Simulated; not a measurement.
# SbO2Cu3, a composed functional: a self-consistent calculation at fixed positions

Program: an electronic-structure code (development build), plane waves with its own PAW datasets. The cell is a known structure type with other elements put in, at an estimated volume. It was generated, and needn't be a real material.

## Input

Lengths are in Å, energies in eV and positions fractional. Keys for the starting density, mixing and convergence are left out.

```yaml
crystal:
  lattice:
    - [2.43430295, 4.2163341, 0.0]
    - [-2.43430295, 4.2163341, 0.0]
    - [0.0, 0.0, 5.04665836]
  atoms:
    - { symbol: Sb, position: [0.0, 0.0, 0.5] }
    - { symbol: O, position: [0.3333, 0.3334, 0.19] }
    - { symbol: O, position: [0.6667, 0.6666, 0.81] }
    - { symbol: Cu, position: [0.5, 0.0, 0.0] }
    - { symbol: Cu, position: [0.5, 0.5, 0.0] }
    - { symbol: Cu, position: [0.0, 0.5, 0.0] }
kpoints:
  mp_grid: { grid: [4, 4, 4], shift: [0.0, 0.0, 0.0] }
magnetization:
  spin_polarized: false
scf:
  occupations: { method: fermi_dirac, width: 0.1088 }
  lower_state_search: "off"
hamiltonian:
  pseudopotentials: { kind: paw }
  xc: { exchange: slater, correlation: pbe }
basis:
  ecutwfc: 420
```

## Result

- Free energy: -26937.6892 eV per cell, -4489.6149 eV per atom (its zero depends on the PAW datasets)
- Energy extrapolated to zero smearing: -26937.6014 eV per cell
- Valence electrons: 84
- k-points at the start of the run: 24
- Spin: not polarised

Electrons near each atom are the smooth valence density's integral over a sphere (radii in Å: Sb 1.40, O 0.95, Cu 1.40). The spheres may overlap, only waves up to 11 Å⁻¹ are summed, and the values aren't ionic charges.

| Atom | Electrons |
|---|---|
| Sb 1 | 12.58 |
| O 2 | 5.87 |
| O 3 | 5.87 |
| Cu 4 | 20.05 |
| Cu 5 | 20.05 |
| Cu 6 | 20.05 |

Long-wave Fourier components of the smooth valence density, as its integral over the cell times exp(-iG·r), in electrons:

| h k l | d, Å | Re | Im |
|---|---|---|---|
| 0 0 1 | 5.047 | 43.0 | 0.00 |
| 0 1 0 | 4.216 | -10.5 | 0.00 |
| 1 0 0 | 4.216 | -10.5 | 0.00 |
| 1 1 0 | 4.216 | -10.5 | 0.00 |
| 0 1 1 | 3.236 | -33.2 | 0.00 |
| 0 1 -1 | 3.236 | -18.5 | 0.00 |
| 1 0 1 | 3.236 | -33.2 | 0.00 |
| 1 0 -1 | 3.236 | -18.5 | 0.00 |
| 1 1 1 | 3.236 | -18.5 | 0.00 |
| 1 1 -1 | 3.236 | -33.2 | 0.00 |
| 0 0 2 | 2.523 | 41.6 | 0.00 |
| 1 -1 0 | 2.434 | 1.75 | 0.00 |
| 1 2 0 | 2.434 | 1.75 | 0.00 |
| 2 1 0 | 2.434 | 1.75 | 0.00 |

This state isn't known to be the ground state.
